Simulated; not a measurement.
# Ru4Hf4, a composed functional: a self-consistent calculation at fixed positions

Program: an electronic-structure code (development build), plane waves with its own PAW datasets. The cell is disordered. It was generated, and needn't be a real material.

## Input

Lengths are in Å, energies in eV and positions fractional. Keys for the starting density, mixing and convergence are left out.

```yaml
crystal:
  lattice:
    - [4.523865, 0.294257, 1.0505]
    - [0.089212, 5.444264, 0.611904]
    - [-0.052264, -0.307211, 5.768006]
  atoms:
    - { symbol: Ru, position: [0.365374, 0.522811, 0.300978] }
    - { symbol: Ru, position: [0.107929, 0.1472, 0.682303] }
    - { symbol: Ru, position: [0.654309, 0.075257, 0.927936] }
    - { symbol: Ru, position: [0.269008, 0.739255, 0.811956] }
    - { symbol: Hf, position: [0.18641, 0.106192, 0.226014] }
    - { symbol: Hf, position: [0.797875, 0.554837, 0.765194] }
    - { symbol: Hf, position: [0.862554, 0.718487, 0.200176] }
    - { symbol: Hf, position: [0.636677, 0.125912, 0.476907] }
kpoints:
  mp_grid: { grid: [4, 4, 3], shift: [0.0, 0.5, 0.0] }
magnetization:
  spin_polarized: false
scf:
  occupations: { method: fermi_dirac, width: 0.0758 }
  lower_state_search: "off"
hamiltonian:
  pseudopotentials: { kind: paw }
  xc: { exchange: { rpbe: 0.9, pbe: 0.1 }, correlation: pbe }
basis:
  ecutwfc: 420
```

## Result

- Free energy: -86467.3573 eV per cell, -10808.4197 eV per atom (its zero depends on the PAW datasets)
- Energy extrapolated to zero smearing: -86467.2806 eV per cell
- Valence electrons: 168
- k-points at the start of the run: 24
- Spin: not polarised

Electrons near each atom are the smooth valence density's integral over a sphere (radii in Å: Ru 1.40, Hf 1.40). The spheres may overlap, only waves up to 11 Å⁻¹ are summed, and the values aren't ionic charges.

| Atom | Electrons |
|---|---|
| Ru 1 | 15.23 |
| Ru 2 | 15.70 |
| Ru 3 | 15.52 |
| Ru 4 | 15.36 |
| Hf 5 | 24.44 |
| Hf 6 | 24.25 |
| Hf 7 | 24.42 |
| Hf 8 | 24.49 |

Long-wave Fourier components of the smooth valence density, as its integral over the cell times exp(-iG·r), in electrons:

| h k l | d, Å | Re | Im |
|---|---|---|---|
| 0 0 1 | 5.640 | -2.37 | -6.69 |
| 0 1 0 | 5.446 | 13.9 | -1.80 |
| 1 0 0 | 4.527 | 7.32 | 13.5 |
| 0 1 1 | 3.993 | -5.62 | 10.8 |
| 1 0 1 | 3.956 | -4.90 | -1.94 |
| 0 1 -1 | 3.846 | -4.10 | 33.4 |
| 1 1 0 | 3.653 | -14.3 | 1.35 |
| 1 1 1 | 3.379 | 12.6 | 2.05 |
| 1 -1 0 | 3.331 | 6.47 | -22.4 |
| 1 0 -1 | 3.217 | 24.4 | -0.27 |
| 1 -1 1 | 3.048 | 3.90 | -38.6 |
| 1 1 -1 | 2.827 | -25.1 | -16.8 |
| 0 0 2 | 2.820 | -43.9 | 5.41 |
| 0 2 0 | 2.723 | 3.58 | -67.9 |

This state isn't known to be the ground state.
